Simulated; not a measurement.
# BaIrP3, r2SCAN0: a self-consistent calculation at fixed positions

Program: an electronic-structure code (development build), plane waves with its own PAW datasets. The cell is a known structure type with other elements put in, at an estimated volume. It was generated, and needn't be a real material.

## Input

Lengths are in Å, energies in eV and positions fractional. Keys for the starting density, mixing and convergence are left out.

```yaml
crystal:
  lattice:
    - [4.522475, 0.0, 0.0]
    - [0.0, 4.522475, 0.0]
    - [0.0, 0.0, 4.522475]
  atoms:
    - { symbol: Ba, position: [0.5, 0.5, 0.5] }
    - { symbol: Ir, position: [0.0, 0.0, 0.0] }
    - { symbol: P, position: [0.0, 0.5, 0.0] }
    - { symbol: P, position: [0.5, 0.0, 0.0] }
    - { symbol: P, position: [0.0, 0.0, 0.5] }
kpoints:
  mp_grid: { grid: [2, 2, 2], shift: [0, 0, 0] }
magnetization:
  spin_polarized: false
scf:
  occupations: { method: fermi_dirac, width: 0.1427 }
hamiltonian:
  pseudopotentials: { kind: paw }
  xc: r2scan0
basis:
  ecutwfc: 500
```

## Result

The hybrid ran on the mesh above. Its free energy and density were then corrected to a 4×4×4 mesh, by adding the change that an r2SCAN run showed between the two meshes.

- Free energy: -20185.1955 eV per cell, -4037.0391 eV per atom (its zero depends on the PAW datasets)
- Valence electrons: 42
- k-points at the start of the run: 4
- Spin: not polarised

Electrons near each atom are the smooth valence density's integral over a sphere (radii in Å: Ba 1.40, Ir 1.40, P 1.39). The spheres may overlap, only waves up to 11 Å⁻¹ are summed, and the values aren't ionic charges.

| Atom | Electrons |
|---|---|
| Ba 1 | 7.46 |
| Ir 2 | 16.80 |
| P 3 | 4.90 |
| P 4 | 4.90 |
| P 5 | 4.90 |

Long-wave Fourier components of the smooth valence density, as its integral over the cell times exp(-iG·r), in electrons:

| h k l | d, Å | Re | Im |
|---|---|---|---|
| 0 0 1 | 4.522 | 10.4 | 0.00 |
| 0 1 0 | 4.522 | 10.4 | 0.00 |
| 1 0 0 | 4.522 | 10.4 | 0.00 |
| 0 1 1 | 3.198 | 12.3 | 0.00 |
| 0 1 -1 | 3.198 | 12.3 | 0.00 |
| 1 0 1 | 3.198 | 12.3 | 0.00 |
| 1 0 -1 | 3.198 | 12.3 | 0.00 |
| 1 1 0 | 3.198 | 12.3 | 0.00 |
| 1 -1 0 | 3.198 | 12.3 | 0.00 |
| 1 1 1 | 2.611 | 2.40 | 0.00 |
| 1 1 -1 | 2.611 | 2.40 | 0.00 |
| 1 -1 1 | 2.611 | 2.40 | 0.00 |
| 1 -1 -1 | 2.611 | 2.40 | 0.00 |
| 0 0 2 | 2.261 | 10.7 | 0.00 |

This state isn't known to be the ground state.
